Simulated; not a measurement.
# CH2, PBE: a self-consistent calculation at fixed positions

Program: an electronic-structure code (development build), plane waves with its own PAW datasets. The system is an isolated atom, molecule or cluster in a periodic box.

## Input

Lengths are in Å, energies in eV and positions fractional. Keys for the starting density, mixing and convergence are left out.

```yaml
crystal:
  lattice:
    - [8.340679, 0.0, 0.0]
    - [0.0, 9.090104, 0.0]
    - [0.0, 0.0, 8.947598]
  atoms:
    - { symbol: C, position: [0.463628703, 0.454045297, 0.464179732], spin: 2.0 }
    - { symbol: H, position: [0.542619923, 0.425686223, 0.539287975] }
    - { symbol: H, position: [0.457380077, 0.574313777, 0.460712025] }
kpoints:
  mp_grid: { grid: [1, 1, 1], shift: [0.0, 0.0, 0.0] }
magnetization:
  spin_polarized: true
scf:
  occupations: { method: fermi_dirac }
hamiltonian:
  pseudopotentials: { kind: paw }
  xc: pbe
basis:
  ecutwfc: 420
```

## Result

- Free energy: -278.1318 eV per cell, -92.7106 eV per atom (its zero depends on the PAW datasets)
- Energy extrapolated to zero smearing: -278.1317 eV per cell
- Valence electrons: 6
- k-points at the start of the run: 1
- Spin: collinear
- Total spin moment of the cell: about 2.0 μB

Electrons near each atom are the smooth valence density's integral over a sphere (radii in Å: C 1.06, H 0.66). The spheres may overlap, only waves up to 11 Å⁻¹ are summed, and the values aren't ionic charges. The spin moments are the program's own, from other spheres that don't overlap.

| Atom | Electrons | Spin moment, μB |
|---|---|---|
| C 1 | 3.88 | 0.27 |
| H 2 | 1.02 | 0.01 |
| H 3 | 0.85 | 0.01 |

Long-wave Fourier components of the smooth valence density, as its integral over the cell times exp(-iG·r), in electrons:

| h k l | d, Å | Re | Im |
|---|---|---|---|
| 0 1 0 | 9.090 | -5.31 | -1.11 |
| 0 0 1 | 8.948 | -5.47 | -0.88 |
| 1 0 0 | 8.341 | -5.40 | -0.88 |
| 0 1 1 | 6.377 | 4.80 | 1.80 |
| 0 1 -1 | 6.377 | 4.89 | 0.22 |
| 1 1 0 | 6.146 | 4.76 | 1.79 |
| 1 -1 0 | 6.146 | 4.82 | -0.21 |
| 1 0 1 | 6.101 | 4.68 | 1.58 |
| 1 0 -1 | 6.101 | 5.19 | 0.01 |
| 1 1 1 | 5.066 | -4.10 | -2.30 |
| 1 1 -1 | 5.066 | -4.62 | -0.96 |
| 1 -1 1 | 5.066 | -4.21 | -0.55 |
| 1 -1 -1 | 5.066 | -4.60 | 0.94 |
| 0 2 0 | 4.545 | 3.63 | 1.73 |

This state isn't known to be the ground state.
